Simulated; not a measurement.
# CrAl, a composed functional: a self-consistent calculation at fixed positions

Program: an electronic-structure code (development build), plane waves with its own PAW datasets. The cell is a known structure type with other elements put in, at an estimated volume. It was generated, and needn't be a real material.

## Input

Lengths are in Å, energies in eV and positions fractional. Keys for the starting density, mixing and convergence are left out.

```yaml
crystal:
  lattice:
    - [0.0, 2.323282, 2.323282]
    - [2.323282, 0.0, 2.323282]
    - [2.323282, 2.323282, 0.0]
  atoms:
    - { symbol: Cr, position: [0.0, 0.0, 0.0], spin: 3.0 }
    - { symbol: Al, position: [0.5, 0.5, 0.5] }
kpoints:
  mp_grid: { grid: [7, 7, 7], shift: [0, 0, 0] }
magnetization:
  spin_polarized: true
scf:
  occupations: { method: gaussian, width: 0.1242 }
hamiltonian:
  pseudopotentials: { kind: paw }
  xc:
    exchange: pbe
    correlation: pbe
    exx: [{ coeff: 0.353, omega: 0.464 }, { coeff: 0.045 }]
basis:
  ecutwfc: 420
```

## Result

- Free energy: -3911.9047 eV per cell, -1955.9524 eV per atom (its zero depends on the PAW datasets)
- Energy extrapolated to zero smearing: -3911.9015 eV per cell
- Valence electrons: 17
- k-points at the start of the run: 20
- Spin: collinear
- Total spin moment of the cell: about 3.2 μB

Electrons near each atom are the smooth valence density's integral over a sphere (radii in Å: Cr 1.40, Al 1.40). The spheres may overlap, only waves up to 11 Å⁻¹ are summed, and the values aren't ionic charges. The spin moments are the program's own, from other spheres that don't overlap.

| Atom | Electrons | Spin moment, μB |
|---|---|---|
| Cr 1 | 13.91 | 2.99 |
| Al 2 | 2.91 | -0.03 |

Long-wave Fourier components of the smooth valence density, as its integral over the cell times exp(-iG·r), in electrons:

| h k l | d, Å | Re | Im |
|---|---|---|---|
| 0 0 1 | 2.683 | 8.46 | 0.00 |
| 0 1 0 | 2.683 | 8.46 | 0.00 |
| 1 0 0 | 2.683 | 8.46 | 0.00 |
| 1 1 1 | 2.683 | 8.46 | 0.00 |
| 0 1 1 | 2.323 | 7.72 | 0.00 |
| 1 0 1 | 2.323 | 7.72 | 0.00 |
| 1 1 0 | 2.323 | 7.72 | 0.00 |
| 1 2 1 | 1.643 | 5.10 | 0.00 |
| 2 1 1 | 1.643 | 5.10 | 0.00 |
| 0 1 -1 | 1.643 | 5.10 | 0.00 |
| 1 0 -1 | 1.643 | 5.10 | 0.00 |
| 1 1 2 | 1.643 | 5.10 | 0.00 |
| 1 -1 0 | 1.643 | 5.10 | 0.00 |
| 0 1 2 | 1.401 | 4.13 | 0.00 |

This state isn't known to be the ground state.
